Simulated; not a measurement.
# NbTe6Li2, PBE: a self-consistent calculation at fixed positions

Program: an electronic-structure code (development build), plane waves with its own PAW datasets. The cell is a known structure type with other elements put in, then strained and with its atoms displaced. It was generated, and needn't be a real material.

## Input

Lengths are in Å, energies in eV and positions fractional. Keys for the starting density, mixing and convergence are left out.

```yaml
crystal:
  lattice:
    - [3.353501, 5.730767, 0.060001]
    - [-3.207163, 5.646279, 0.030225]
    - [0.027699, 0.048459, 6.140761]
  atoms:
    - { symbol: Nb, position: [0.006652, 0.98203, 0.993258] }
    - { symbol: Te, position: [0.347065, 0.606679, 0.282408] }
    - { symbol: Te, position: [0.991162, 0.358996, 0.269498] }
    - { symbol: Te, position: [0.648793, 0.004865, 0.281494] }
    - { symbol: Te, position: [0.980527, 0.673537, 0.711385] }
    - { symbol: Te, position: [0.620254, 0.392206, 0.762978] }
    - { symbol: Te, position: [0.355812, 0.985471, 0.718393] }
    - { symbol: Li, position: [0.300321, 0.317054, 0.532687] }
    - { symbol: Li, position: [0.72002, 0.676813, 0.513087] }
kpoints:
  mp_grid: { grid: [3, 3, 3], shift: [0.5, 0.5, 0.5] }
magnetization:
  spin_polarized: false
scf:
  occupations: { method: fermi_dirac }
  lower_state_search: "off"
hamiltonian:
  pseudopotentials: { kind: paw }
  xc: pbe
basis:
  ecutwfc: 420
```

## Result

- Free energy: -46840.4839 eV per cell, -5204.4982 eV per atom (its zero depends on the PAW datasets)
- Energy extrapolated to zero smearing: -46840.3554 eV per cell
- Valence electrons: 115
- k-points at the start of the run: 14
- Spin: not polarised

Electrons near each atom are the smooth valence density's integral over a sphere (radii in Å: Nb 1.40, Te 1.40, Li 1.40). The spheres may overlap, only waves up to 11 Å⁻¹ are summed, and the values aren't ionic charges.

| Atom | Electrons |
|---|---|
| Nb 1 | 11.08 |
| Te 2 | 13.98 |
| Te 3 | 14.05 |
| Te 4 | 14.07 |
| Te 5 | 14.19 |
| Te 6 | 13.98 |
| Te 7 | 14.11 |
| Li 8 | 3.57 |
| Li 9 | 3.86 |

Long-wave Fourier components of the smooth valence density, as its integral over the cell times exp(-iG·r), in electrons:

| h k l | d, Å | Re | Im |
|---|---|---|---|
| 0 0 1 | 6.140 | -6.36 | 1.16 |
| 1 0 0 | 5.746 | 2.31 | 0.49 |
| 1 1 0 | 5.687 | 2.38 | 3.69 |
| 0 1 0 | 5.620 | -0.57 | 3.37 |
| 1 0 1 | 4.228 | 9.71 | -0.67 |
| 1 1 1 | 4.205 | 20.4 | -0.09 |
| 1 0 -1 | 4.163 | 8.74 | 3.98 |
| 0 1 1 | 4.146 | 3.54 | -0.54 |
| 0 1 -1 | 4.145 | 15.3 | -4.67 |
| 1 1 -1 | 4.140 | 11.7 | -2.59 |
| 2 1 0 | 3.319 | -18.2 | -3.18 |
| 1 -1 0 | 3.279 | -11.5 | -2.81 |
| 1 2 0 | 3.246 | -24.1 | -0.36 |
| 0 0 2 | 3.070 | -43.0 | 2.67 |

This state isn't known to be the ground state.
